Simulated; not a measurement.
# Nb3CsO10Sr2, r2SCAN: a self-consistent calculation at fixed positions

Program: an electronic-structure code (development build), plane waves with its own PAW datasets. The cell is disordered. It was generated, and needn't be a real material.

## Input

Lengths are in Å, energies in eV and positions fractional. Keys for the starting density, mixing and convergence are left out.

```yaml
crystal:
  lattice:
    - [6.032352, 0.94371, 0.388107]
    - [-0.133656, 6.401319, 0.137189]
    - [0.080009, -0.562705, 6.626526]
  atoms:
    - { symbol: Nb, position: [0.832831, 0.252762, 0.479099] }
    - { symbol: Nb, position: [0.708506, 0.879051, 0.671552] }
    - { symbol: Cs, position: [0.368683, 0.579417, 0.147824] }
    - { symbol: Nb, position: [0.172074, 0.313321, 0.75751] }
    - { symbol: O, position: [0.908134, 0.613954, 0.136917] }
    - { symbol: O, position: [0.403669, 0.953576, 0.948307] }
    - { symbol: O, position: [0.593415, 0.19335, 0.230375] }
    - { symbol: O, position: [0.585149, 0.550959, 0.755778] }
    - { symbol: Sr, position: [0.228554, 0.772683, 0.658863] }
    - { symbol: Sr, position: [0.94794, 0.034492, 0.044678] }
    - { symbol: O, position: [0.509903, 0.960749, 0.275759] }
    - { symbol: O, position: [0.807263, 0.864945, 0.336431] }
    - { symbol: O, position: [0.783244, 0.597102, 0.372867] }
    - { symbol: O, position: [0.752463, 0.680107, 0.9436] }
    - { symbol: O, position: [0.256911, 0.175447, 0.426975] }
    - { symbol: O, position: [0.325157, 0.140973, 0.15008] }
kpoints:
  mp_grid: { grid: [3, 3, 3], shift: [0.5, 0.5, 0.5] }
magnetization:
  spin_polarized: false
scf:
  occupations: { method: gaussian, width: 0.0172 }
  lower_state_search: "off"
hamiltonian:
  pseudopotentials: { kind: paw }
  xc: r2scan
basis:
  ecutwfc: 500
```

## Result

- Free energy: -32141.2424 eV per cell, -2008.8277 eV per atom (its zero depends on the PAW datasets)
- Energy extrapolated to zero smearing: -32141.2413 eV per cell
- Valence electrons: 128
- k-points at the start of the run: 14
- Spin: not polarised

Electrons near each atom are the smooth valence density's integral over a sphere (radii in Å: Nb 1.40, Cs 1.40, O 0.95, Sr 1.40). The spheres may overlap, only waves up to 11 Å⁻¹ are summed, and the values aren't ionic charges.

| Atom | Electrons |
|---|---|
| Nb 1 | 10.93 |
| Nb 2 | 11.04 |
| Cs 3 | 6.76 |
| Nb 4 | 11.05 |
| O 5 | 5.43 |
| O 6 | 5.50 |
| O 7 | 5.52 |
| O 8 | 5.47 |
| Sr 9 | 8.15 |
| Sr 10 | 8.16 |
| O 11 | 5.36 |
| O 12 | 5.52 |
| O 13 | 5.48 |
| O 14 | 5.46 |
| O 15 | 5.45 |
| O 16 | 5.43 |

Long-wave Fourier components of the smooth valence density, as the integral over the cell of the density times exp(-iG·r), in electrons:

| h k l | d, Å | Re | Im |
|---|---|---|---|
| 0 0 1 | 6.620 | -2.39 | -3.42 |
| 0 1 0 | 6.329 | 12.5 | 2.26 |
| 1 0 0 | 6.047 | -2.94 | 12.0 |
| 0 1 -1 | 4.750 | 6.94 | 14.1 |
| 1 1 0 | 4.713 | -20.5 | -6.11 |
| 1 0 1 | 4.632 | 4.02 | -5.72 |
| 0 1 1 | 4.417 | -6.59 | 1.26 |
| 1 0 -1 | 4.314 | -11.7 | -12.2 |
| 1 -1 0 | 4.096 | 10.5 | 3.88 |
| 1 1 1 | 3.842 | 4.17 | 3.51 |
| 1 1 -1 | 3.836 | -11.0 | -2.71 |
| 1 -1 1 | 3.642 | -9.20 | 1.95 |
| 1 -1 -1 | 3.344 | 20.6 | -14.0 |
| 0 0 2 | 3.310 | -11.3 | -4.83 |

This state isn't known to be the ground state.
